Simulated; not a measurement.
# Mn3PbO, a composed functional: a self-consistent calculation at fixed positions

Program: an electronic-structure code (development build), plane waves with its own PAW datasets. The cell is a known structure type with other elements put in, at an estimated volume. It was generated, and needn't be a real material.

## Input

Lengths are in Å, energies in eV and positions fractional. Keys for the starting density, mixing and convergence are left out.

```yaml
crystal:
  lattice:
    - [4.255472, 0.0, 0.0]
    - [0.0, 4.255472, 0.0]
    - [0.0, 0.0, 4.255472]
  atoms:
    - { symbol: Mn, position: [0.5, 0.0, 0.0], spin: 4.5 }
    - { symbol: Mn, position: [0.0, 0.5, 0.0], spin: -4.5 }
    - { symbol: Mn, position: [0.0, 0.0, 0.5], spin: 4.5 }
    - { symbol: Pb, position: [0.5, 0.5, 0.5] }
    - { symbol: O, position: [0.0, 0.0, 0.0] }
kpoints:
  mp_grid: { grid: [4, 4, 4], shift: [0, 0, 0] }
magnetization:
  spin_polarized: true
scf:
  occupations: { method: gaussian, width: 0.0164 }
hamiltonian:
  pseudopotentials: { kind: paw }
  xc: { exchange: pbe, correlation: pbe, exx: { coeff: 0.39, omega: 0.2 } }
basis:
  ecutwfc: 420
```

## Result

- Free energy: -24174.3326 eV per cell, -4834.8665 eV per atom (its zero depends on the PAW datasets)
- Energy extrapolated to zero smearing: -24174.3325 eV per cell
- Valence electrons: 65
- k-points at the start of the run: 18
- Spin: collinear
- Total spin moment of the cell: about 4.8 μB

Electrons near each atom are the smooth valence density's integral over a sphere (radii in Å: Mn 1.40, Pb 1.40, O 0.95). The spheres may overlap, only waves up to 11 Å⁻¹ are summed, and the values aren't ionic charges. The spin moments are the program's own, from other spheres that don't overlap.

| Atom | Electrons | Spin moment, μB |
|---|---|---|
| Mn 1 | 14.10 | 4.11 |
| Mn 2 | 14.11 | -4.09 |
| Mn 3 | 14.10 | 4.11 |
| Pb 4 | 12.37 | 0.00 |
| O 5 | 5.81 | 0.10 |

Long-wave Fourier components of the smooth valence density, as its integral over the cell times exp(-iG·r), in electrons:

| h k l | d, Å | Re | Im |
|---|---|---|---|
| 0 0 1 | 4.255 | 7.21 | 0.00 |
| 0 1 0 | 4.255 | 7.21 | 0.00 |
| 1 0 0 | 4.255 | 7.21 | 0.00 |
| 0 1 1 | 3.009 | 1.70 | 0.00 |
| 0 1 -1 | 3.009 | 1.70 | 0.00 |
| 1 0 1 | 3.009 | 1.71 | 0.00 |
| 1 0 -1 | 3.009 | 1.71 | 0.00 |
| 1 1 0 | 3.009 | 1.70 | 0.00 |
| 1 -1 0 | 3.009 | 1.70 | 0.00 |
| 1 1 1 | 2.457 | -29.1 | 0.00 |
| 1 1 -1 | 2.457 | -29.1 | 0.00 |
| 1 -1 1 | 2.457 | -29.1 | 0.00 |
| 1 -1 -1 | 2.457 | -29.1 | 0.00 |
| 0 0 2 | 2.128 | 32.1 | 0.00 |

This state isn't known to be the ground state.
